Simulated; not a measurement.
# K2F6Co2, BLYP: a self-consistent calculation at fixed positions

Program: an electronic-structure code (development build), plane waves with its own PAW datasets. The cell is a slab in vacuum. It was generated, and needn't be a real material.

## Input

Lengths are in Å, energies in eV and positions fractional. Keys for the starting density, mixing and convergence are left out.

```yaml
crystal:
  lattice:
    - [4.088974, 0.0, 0.0]
    - [-0.03629, 4.129627, 0.0]
    - [0.0, 0.0, 20.396561]
  atoms:
    - { symbol: K, position: [0.029196, 0.009771, 0.152738] }
    - { symbol: K, position: [0.052554, 0.015656, 0.352878] }
    - { symbol: F, position: [0.501682, 0.995094, 0.050935] }
    - { symbol: F, position: [0.540064, 0.024977, 0.2544] }
    - { symbol: F, position: [0.529705, 0.51774, 0.150578] }
    - { symbol: F, position: [0.55451, 0.530504, 0.351048] }
    - { symbol: F, position: [0.025583, 0.496488, 0.048731] }
    - { symbol: F, position: [0.035899, 0.518102, 0.251534] }
    - { symbol: Co, position: [0.500019, 0.509634, 0.049856] }
    - { symbol: Co, position: [0.549052, 0.511627, 0.250483] }
kpoints:
  mp_grid: { grid: [5, 4, 1], shift: [0.0, 0.5, 0.0] }
magnetization:
  spin_polarized: false
scf:
  occupations: { method: gaussian, width: 0.261 }
  lower_state_search: "off"
hamiltonian:
  pseudopotentials: { kind: paw }
  xc: blyp
basis:
  ecutwfc: 420
```

## Result

- Free energy: -18224.3431 eV per cell, -1822.4343 eV per atom (its zero depends on the PAW datasets)
- Energy extrapolated to zero smearing: -18224.1835 eV per cell
- Valence electrons: 94
- k-points at the start of the run: 10
- Spin: not polarised

Electrons near each atom are the smooth valence density's integral over a sphere (radii in Å: K 1.40, F 0.96, Co 1.39). The spheres may overlap, only waves up to 11 Å⁻¹ are summed, and the values aren't ionic charges.

| Atom | Electrons |
|---|---|
| K 1 | 7.81 |
| K 2 | 7.79 |
| F 3 | 6.66 |
| F 4 | 6.69 |
| F 5 | 6.69 |
| F 6 | 6.66 |
| F 7 | 6.67 |
| F 8 | 6.69 |
| Co 9 | 16.31 |
| Co 10 | 16.51 |

Long-wave Fourier components of the smooth valence density, as its integral over the cell times exp(-iG·r), in electrons:

| h k l | d, Å | Re | Im |
|---|---|---|---|
| 0 0 1 | 20.397 | 28.8 | -65.9 |
| 0 0 2 | 10.198 | -15.2 | -16.8 |
| 0 0 3 | 6.799 | 18.0 | -3.40 |
| 0 0 4 | 5.099 | 14.6 | -26.8 |
| 0 1 0 | 4.130 | -27.8 | 2.55 |
| 1 0 0 | 4.089 | -27.3 | 3.56 |
| 0 0 5 | 4.079 | 0.23 | -27.7 |
| 0 1 1 | 4.048 | -11.6 | 18.8 |
| 0 1 -1 | 4.048 | -15.1 | -17.3 |
| 1 0 1 | 4.009 | -8.95 | 16.6 |
| 1 0 -1 | 4.009 | -17.3 | -18.5 |
| 0 1 2 | 3.828 | 2.85 | 7.78 |
| 0 1 -2 | 3.828 | 2.26 | -8.36 |
| 1 0 2 | 3.795 | 1.32 | 2.83 |

This state isn't known to be the ground state.
